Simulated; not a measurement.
# Sc4S4, r2SCAN: a self-consistent calculation at fixed positions

Program: an electronic-structure code (development build), plane waves with its own PAW datasets. The cell is strained, with displaced atoms. It was generated, and needn't be a real material.

## Input

Lengths are in Å, energies in eV and positions fractional. Keys for the starting density, mixing and convergence are left out.

```yaml
crystal:
  lattice:
    - [-5.064777, 0.293077, -0.041175]
    - [0.041175, -0.027907, 5.130529]
    - [2.259899, 4.813637, 2.557945]
  atoms:
    - { symbol: Sc, position: [0.735759, 0.262248, 0.500541] }
    - { symbol: Sc, position: [0.250548, 0.75412, 0.495334] }
    - { symbol: Sc, position: [0.000481, 0.509076, 0.9992] }
    - { symbol: Sc, position: [0.497088, 0.993844, 0.996203] }
    - { symbol: S, position: [0.000977, 0.998245, 0.005523] }
    - { symbol: S, position: [0.505154, 0.496467, 0.003482] }
    - { symbol: S, position: [0.758157, 0.739282, 0.504277] }
    - { symbol: S, position: [0.254296, 0.243759, 0.504207] }
kpoints:
  mp_grid: { grid: [4, 4, 4], shift: [0.0, 0.0, 0.0] }
magnetization:
  spin_polarized: false
scf:
  occupations: { method: tetrahedron }
  lower_state_search: "off"
hamiltonian:
  pseudopotentials: { kind: paw }
  xc: r2scan
basis:
  ecutwfc: 500
```

## Result

- Free energy: -12201.7226 eV per cell, -1525.2153 eV per atom (its zero depends on the PAW datasets)
- Valence electrons: 68
- k-points at the start of the run: 36
- Spin: not polarised

Electrons near each atom are the smooth valence density's integral over a sphere (radii in Å: Sc 1.40, S 1.32). The spheres may overlap, only waves up to 11 Å⁻¹ are summed, and the values aren't ionic charges.

| Atom | Electrons |
|---|---|
| Sc 1 | 9.86 |
| Sc 2 | 9.85 |
| Sc 3 | 9.84 |
| Sc 4 | 9.85 |
| S 5 | 5.70 |
| S 6 | 5.69 |
| S 7 | 5.70 |
| S 8 | 5.71 |

Long-wave Fourier components of the smooth valence density, as the integral over the cell of the density times exp(-iG·r), in electrons:

| h k l | d, Å | Re | Im |
|---|---|---|---|
| 1 0 0 | 4.717 | -0.69 | -0.10 |
| 0 1 0 | 4.572 | -0.54 | 0.78 |
| 0 1 1 | 4.537 | 0.82 | 0.84 |
| 1 0 -1 | 4.293 | 0.93 | 0.17 |
| 1 -1 -1 | 3.622 | -0.08 | 1.59 |
| 1 1 0 | 3.567 | 0.02 | -0.22 |
| 1 -1 0 | 3.058 | -14.6 | -2.21 |
| 1 1 1 | 3.004 | -14.6 | -0.48 |
| 1 0 1 | 2.920 | 0.32 | -0.19 |
| 1 -1 -2 | 2.804 | -14.3 | -0.78 |
| 1 1 -1 | 2.795 | -14.4 | 0.78 |
| 0 1 -1 | 2.787 | 0.20 | 0.47 |
| 0 1 2 | 2.763 | -0.79 | 0.73 |
| 1 0 -2 | 2.624 | -0.85 | 0.19 |

This state isn't known to be the ground state.
